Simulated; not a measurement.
# Y6S2, r2SCAN: a self-consistent calculation at fixed positions

Program: an electronic-structure code (development build), plane waves with its own PAW datasets. The cell is a known structure type with other elements put in, at an estimated volume. It was generated, and needn't be a real material.

## Input

Lengths are in Å, energies in eV and positions fractional. Keys for the starting density, mixing and convergence are left out.

```yaml
crystal:
  lattice:
    - [6.797577, 0.0, 0.0]
    - [-3.398788, 5.886875, 0.0]
    - [0.0, 0.0, 5.486971]
  atoms:
    - { symbol: "Y", position: [0.833, 0.167, 0.25] }
    - { symbol: "Y", position: [0.666, 0.833, 0.75] }
    - { symbol: "Y", position: [0.833, 0.666, 0.25] }
    - { symbol: "Y", position: [0.167, 0.833, 0.75] }
    - { symbol: "Y", position: [0.334, 0.167, 0.25] }
    - { symbol: "Y", position: [0.167, 0.334, 0.75] }
    - { symbol: S, position: [0.3333, 0.6667, 0.25] }
    - { symbol: S, position: [0.6666, 0.3333, 0.75] }
kpoints:
  mp_grid: { grid: [3, 3, 4], shift: [0.0, 0.0, 0.5] }
magnetization:
  spin_polarized: false
scf:
  occupations: { method: fermi_dirac }
  lower_state_search: "off"
hamiltonian:
  pseudopotentials: { kind: paw }
  xc: r2scan
basis:
  ecutwfc: 500
```

## Result

- Free energy: -24971.6423 eV per cell, -3121.4553 eV per atom (its zero depends on the PAW datasets)
- Energy extrapolated to zero smearing: -24971.4797 eV per cell
- Valence electrons: 78
- k-points at the start of the run: 8
- Spin: not polarised

Electrons near each atom are the smooth valence density's integral over a sphere (radii in Å: Y 1.40, S 1.32). The spheres may overlap, only waves up to 11 Å⁻¹ are summed, and the values aren't ionic charges.

| Atom | Electrons |
|---|---|
| Y 1 | 8.92 |
| Y 2 | 8.92 |
| Y 3 | 8.92 |
| Y 4 | 8.92 |
| Y 5 | 8.92 |
| Y 6 | 8.92 |
| S 7 | 5.12 |
| S 8 | 5.12 |

Long-wave Fourier components of the smooth valence density, as its integral over the cell times exp(-iG·r), in electrons:

| h k l | d, Å | Re | Im |
|---|---|---|---|
| 0 1 0 | 5.887 | 3.95 | 0.00 |
| 1 0 0 | 5.887 | 3.95 | 0.00 |
| 1 -1 0 | 5.887 | 3.95 | 0.00 |
| 0 1 1 | 4.014 | -5.46 | 0.00 |
| 0 1 -1 | 4.014 | 5.46 | 0.00 |
| 1 0 1 | 4.014 | 5.47 | 0.00 |
| 1 0 -1 | 4.014 | -5.47 | 0.00 |
| 1 -1 1 | 4.014 | -5.47 | 0.00 |
| 1 -1 -1 | 4.014 | 5.47 | 0.00 |
| 1 1 0 | 3.399 | -5.15 | 0.00 |
| 1 -2 0 | 3.399 | -5.15 | 0.00 |
| 2 -1 0 | 3.399 | -5.15 | 0.00 |
| 0 2 0 | 2.943 | -17.9 | 0.00 |
| 2 0 0 | 2.943 | -17.9 | 0.00 |

This state isn't known to be the ground state.
